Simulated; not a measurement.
# PbO2K2Cl4, r2SCAN: a self-consistent calculation at fixed positions

Program: an electronic-structure code (development build), plane waves with its own PAW datasets. The cell is a known structure type with other elements put in, at an estimated volume, with no exact symmetry. It was generated, and needn't be a real material.

## Input

Lengths are in Å, energies in eV and positions fractional. Keys for the starting density, mixing and convergence are left out.

```yaml
crystal:
  lattice:
    - [-3.61355406, 3.5949186, 4.49619817]
    - [3.60392374, -3.60366596, 4.49549383]
    - [3.59781206, 3.58792396, -4.5031857]
  atoms:
    - { symbol: Pb, position: [0.00461, 0.975974, 0.988861] }
    - { symbol: O, position: [0.204127, 0.20135, 0.982932] }
    - { symbol: O, position: [0.768789, 0.772098, 0.003738] }
    - { symbol: K, position: [0.771552, 0.239966, 0.522037] }
    - { symbol: K, position: [0.273572, 0.734055, 0.525702] }
    - { symbol: Cl, position: [0.232121, 0.232808, 0.448914] }
    - { symbol: Cl, position: [0.244127, 0.779938, 0.979716] }
    - { symbol: Cl, position: [0.7906, 0.749316, 0.537963] }
    - { symbol: Cl, position: [0.76393, 0.225527, 0.978611] }
kpoints:
  mp_grid: { grid: [3, 3, 4], shift: [0.5, 0.5, 0.5] }
magnetization:
  spin_polarized: false
scf:
  occupations: { method: methfessel_paxton, width: 0.2162 }
  lower_state_search: "off"
hamiltonian:
  pseudopotentials: { kind: paw }
  xc: r2scan
basis:
  ecutwfc: 500
```

## Result

- Free energy: -20478.0627 eV per cell, -2275.3403 eV per atom (its zero depends on the PAW datasets)
- Energy extrapolated to zero smearing: -20478.0471 eV per cell
- Valence electrons: 72
- k-points at the start of the run: 18
- Spin: not polarised

Electrons near each atom are the smooth valence density's integral over a sphere (radii in Å: Pb 1.40, O 0.95, K 1.40, Cl 1.28). The spheres may overlap, only waves up to 11 Å⁻¹ are summed, and the values aren't ionic charges.

| Atom | Electrons |
|---|---|
| Pb 1 | 12.72 |
| O 2 | 5.50 |
| O 3 | 5.42 |
| K 4 | 7.79 |
| K 5 | 7.79 |
| Cl 6 | 6.28 |
| Cl 7 | 6.37 |
| Cl 8 | 6.32 |
| Cl 9 | 6.22 |

Long-wave Fourier components of the smooth valence density, as its integral over the cell times exp(-iG·r), in electrons:

| h k l | d, Å | Re | Im |
|---|---|---|---|
| 1 0 -1 | 5.627 | 14.4 | -1.25 |
| 0 1 -1 | 5.617 | 17.8 | 0.78 |
| 0 1 0 | 5.615 | 15.8 | 1.81 |
| 1 0 0 | 5.607 | 16.1 | -0.26 |
| 1 -1 0 | 5.097 | 8.14 | -0.12 |
| 0 0 1 | 5.075 | 8.31 | 4.32 |
| 1 1 -1 | 4.496 | 7.45 | -4.30 |
| 1 -1 -1 | 3.601 | 12.8 | -0.75 |
| 1 -1 1 | 3.591 | 12.8 | -5.13 |
| 2 0 -1 | 3.372 | 10.2 | -3.68 |
| 0 2 -1 | 3.371 | 10.1 | 6.08 |
| 1 1 -2 | 3.370 | 9.92 | 0.05 |
| 1 1 0 | 3.360 | 10.8 | -1.31 |
| 2 -1 -1 | 3.036 | 5.68 | -1.55 |

This state isn't known to be the ground state.
